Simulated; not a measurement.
# SmBa2SbO6, PBE: a self-consistent calculation at fixed positions

Program: an electronic-structure code (development build), plane waves with its own PAW datasets. The cell is strained, with displaced atoms. It was generated, and needn't be a real material.

## Input

Lengths are in Å, energies in eV and positions fractional. Keys for the starting density, mixing and convergence are left out.

```yaml
crystal:
  lattice:
    - [-0.062811, 4.223316, 4.291994]
    - [4.117815, 0.02132, 4.207863]
    - [4.153217, 4.174588, -0.014082]
  atoms:
    - { symbol: Sm, position: [0.497214, 0.524495, 0.48936] }
    - { symbol: Ba, position: [0.229657, 0.274332, 0.223522] }
    - { symbol: Ba, position: [0.726479, 0.814854, 0.705068] }
    - { symbol: Sb, position: [0.024715, 0.014191, 0.995972] }
    - { symbol: O, position: [0.756654, 0.246876, 0.243177] }
    - { symbol: O, position: [0.235545, 0.767407, 0.232904] }
    - { symbol: O, position: [0.294411, 0.7249, 0.775326] }
    - { symbol: O, position: [0.814513, 0.20198, 0.777864] }
    - { symbol: O, position: [0.233296, 0.215488, 0.8239] }
    - { symbol: O, position: [0.755491, 0.747481, 0.283835] }
kpoints:
  mp_grid: { grid: [4, 4, 4], shift: [0.0, 0.0, 0.0] }
magnetization:
  spin_polarized: true
scf:
  occupations: { method: gaussian, width: 0.0147 }
hamiltonian:
  pseudopotentials: { kind: paw }
  xc: pbe
basis:
  ecutwfc: 420
```

## Result

- Free energy: -30040.2959 eV per cell, -3004.0296 eV per atom (its zero depends on the PAW datasets)
- Energy extrapolated to zero smearing: -30040.2959 eV per cell
- Valence electrons: 87
- k-points at the start of the run: 36
- Spin: collinear
- Total spin moment of the cell: about 5.0 μB

Electrons near each atom are the smooth valence density's integral over a sphere (radii in Å: Sm 1.40, Ba 1.40, Sb 1.40, O 0.95). The spheres may overlap, only waves up to 11 Å⁻¹ are summed, and the values aren't ionic charges. The spin moments are the program's own, from other spheres that don't overlap.

| Atom | Electrons | Spin moment, μB |
|---|---|---|
| Sm 1 | 14.22 | 4.75 |
| Ba 2 | 7.42 | 0.00 |
| Ba 3 | 7.43 | 0.00 |
| Sb 4 | 14.64 | 0.00 |
| O 5 | 5.75 | -0.02 |
| O 6 | 5.81 | -0.02 |
| O 7 | 5.74 | -0.02 |
| O 8 | 5.80 | 0.00 |
| O 9 | 5.90 | -0.01 |
| O 10 | 5.70 | -0.02 |

Long-wave Fourier components of the smooth valence density, as its integral over the cell times exp(-iG·r), in electrons:

| h k l | d, Å | Re | Im |
|---|---|---|---|
| 1 0 0 | 4.929 | 1.31 | -2.15 |
| 0 0 1 | 4.854 | 2.71 | -1.28 |
| 1 1 1 | 4.832 | 2.58 | -2.20 |
| 0 1 0 | 4.800 | 3.63 | 0.67 |
| 1 1 0 | 4.256 | 21.7 | -5.61 |
| 1 0 1 | 4.188 | 22.2 | -7.92 |
| 0 1 1 | 4.166 | 21.3 | -3.05 |
| 1 0 -1 | 3.012 | 15.8 | -6.08 |
| 2 1 1 | 3.010 | 15.0 | -1.18 |
| 1 -1 0 | 2.963 | 15.8 | 7.15 |
| 0 1 -1 | 2.961 | 15.2 | -9.78 |
| 1 1 2 | 2.944 | 14.1 | -1.45 |
| 1 2 1 | 2.943 | 14.0 | -4.77 |
| 2 1 0 | 2.587 | -1.78 | -2.67 |

This state isn't known to be the ground state. An open f shell has many self-consistent states, and a run often ends in a higher one.
